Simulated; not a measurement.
# ZnCl2, a composed functional: a self-consistent calculation at fixed positions

Program: an electronic-structure code (development build), plane waves with its own PAW datasets. The system is an isolated atom, molecule or cluster in a periodic box.

## Input

Lengths are in Å, energies in eV and positions fractional. Keys for the starting density, mixing and convergence are left out.

```yaml
crystal:
  lattice:
    - [13.74489, 0.0, 0.0]
    - [0.0, 12.942618, 0.0]
    - [0.0, 0.0, 14.915124]
  atoms:
    - { symbol: Zn, position: [0.569453298, 0.490028935, 0.538925904] }
    - { symbol: Cl, position: [0.551367691, 0.457234954, 0.396766202] }
    - { symbol: Cl, position: [0.430546702, 0.542765046, 0.603233798] }
kpoints:
  mp_grid: { grid: [1, 1, 1], shift: [0, 0, 0] }
magnetization:
  spin_polarized: true
scf:
  occupations: { method: gaussian, width: 0.0739 }
hamiltonian:
  pseudopotentials: { kind: paw }
  xc: { preset: r2scan0, exx: 0.086 }
total_charge: 1
basis:
  ecutwfc: 500
```

## Result

- Free energy: -5484.7352 eV per cell, -1828.2451 eV per atom (its zero depends on the PAW datasets)
- Valence electrons: 25
- k-points at the start of the run: 1
- Spin: collinear
- Total spin moment of the cell: about -1.0 μB

Electrons near each atom are the smooth valence density's integral over a sphere (radii in Å: Zn 1.40, Cl 1.28). The spheres may overlap, only waves up to 11 Å⁻¹ are summed, and the values aren't ionic charges. The spin moments are the program's own, from other spheres that don't overlap.

| Atom | Electrons | Spin moment, μB |
|---|---|---|
| Zn 1 | 10.97 | -0.01 |
| Cl 2 | 6.00 | -0.32 |
| Cl 3 | 5.96 | -0.39 |

Long-wave Fourier components of the smooth valence density, as its integral over the cell times exp(-iG·r), in electrons:

| h k l | d, Å | Re | Im |
|---|---|---|---|
| 0 0 1 | 14.915 | -21.5 | 2.61 |
| 1 0 0 | 13.745 | -22.4 | 3.90 |
| 0 1 0 | 12.943 | -23.8 | -0.69 |
| 1 0 1 | 10.107 | 21.1 | -6.06 |
| 1 0 -1 | 10.107 | 17.4 | -1.66 |
| 0 1 1 | 9.775 | 18.6 | -1.90 |
| 0 1 -1 | 9.775 | 22.3 | 3.23 |
| 1 1 0 | 9.423 | 22.8 | -3.19 |
| 1 -1 0 | 9.423 | 19.8 | -4.54 |
| 1 1 1 | 7.966 | -19.5 | 5.50 |
| 1 1 -1 | 7.966 | -19.7 | 0.86 |
| 1 -1 1 | 7.966 | -20.4 | 6.48 |
| 1 -1 -1 | 7.966 | -13.8 | 2.45 |
| 0 0 2 | 7.458 | 12.8 | -4.85 |

This state isn't known to be the ground state.
